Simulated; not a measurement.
# Ce4Pd4Sn4, r2SCAN: a self-consistent calculation at fixed positions

Program: an electronic-structure code (development build), plane waves with its own PAW datasets. The cell is strained, with displaced atoms. It was generated, and needn't be a real material.

## Input

Lengths are in Å, energies in eV and positions fractional. Keys for the starting density, mixing and convergence are left out.

```yaml
crystal:
  lattice:
    - [7.449848, -0.059766, 0.01985]
    - [-0.06317, 7.931255, -0.051257]
    - [0.012393, -0.030275, 4.666755]
  atoms:
    - { symbol: Ce, position: [0.505216, 0.201163, 0.73148] }
    - { symbol: Ce, position: [0.509133, 0.795781, 0.263992] }
    - { symbol: Ce, position: [0.004395, 0.718396, 0.250265] }
    - { symbol: Ce, position: [0.996935, 0.295238, 0.747832] }
    - { symbol: Pd, position: [0.709002, 0.582831, 0.751933] }
    - { symbol: Pd, position: [0.291447, 0.413694, 0.271245] }
    - { symbol: Pd, position: [0.802903, 0.075919, 0.253645] }
    - { symbol: Pd, position: [0.188077, 0.916283, 0.78859] }
    - { symbol: Sn, position: [0.820324, 0.912715, 0.725632] }
    - { symbol: Sn, position: [0.190539, 0.082718, 0.238995] }
    - { symbol: Sn, position: [0.702706, 0.421915, 0.26569] }
    - { symbol: Sn, position: [0.293646, 0.605685, 0.769717] }
kpoints:
  mp_grid: { grid: [3, 3, 4], shift: [0.0, 0.5, 0.0] }
magnetization:
  spin_polarized: false
scf:
  occupations: { method: fermi_dirac }
  lower_state_search: standard
hamiltonian:
  pseudopotentials: { kind: paw }
  xc: r2scan
basis:
  ecutwfc: 500
```

## Result

- Free energy: -78466.0984 eV per cell, -6538.8415 eV per atom (its zero depends on the PAW datasets)
- Energy extrapolated to zero smearing: -78465.7746 eV per cell
- Valence electrons: 176
- k-points at the start of the run: 19
- Spin: not polarised

Electrons near each atom are the smooth valence density's integral over a sphere (radii in Å: Ce 1.40, Pd 1.40, Sn 1.40). The spheres may overlap, only waves up to 11 Å⁻¹ are summed, and the values aren't ionic charges.

| Atom | Electrons |
|---|---|
| Ce 1 | 9.25 |
| Ce 2 | 9.28 |
| Ce 3 | 9.33 |
| Ce 4 | 9.27 |
| Pd 5 | 17.41 |
| Pd 6 | 17.33 |
| Pd 7 | 17.43 |
| Pd 8 | 17.54 |
| Sn 9 | 12.55 |
| Sn 10 | 12.53 |
| Sn 11 | 12.47 |
| Sn 12 | 12.46 |

Long-wave Fourier components of the smooth valence density, as its integral over the cell times exp(-iG·r), in electrons:

| h k l | d, Å | Re | Im |
|---|---|---|---|
| 0 1 0 | 7.930 | 2.23 | 2.86 |
| 1 0 0 | 7.449 | 6.16 | 0.74 |
| 1 -1 0 | 5.473 | 20.7 | -1.77 |
| 1 1 0 | 5.387 | 21.0 | 0.29 |
| 0 0 1 | 4.666 | -0.91 | -0.50 |
| 0 1 -1 | 4.045 | 25.8 | 3.93 |
| 0 1 1 | 3.999 | -20.1 | 2.61 |
| 0 2 0 | 3.965 | 23.5 | 0.72 |
| 1 0 1 | 3.964 | 1.95 | -4.27 |
| 1 0 -1 | 3.945 | 2.83 | -7.11 |
| 2 0 0 | 3.724 | -48.6 | -1.78 |
| 1 -1 1 | 3.573 | 13.2 | -6.23 |
| 1 1 -1 | 3.536 | -8.48 | -6.76 |
| 1 -1 -1 | 3.529 | -17.4 | -1.59 |

This state isn't known to be the ground state.
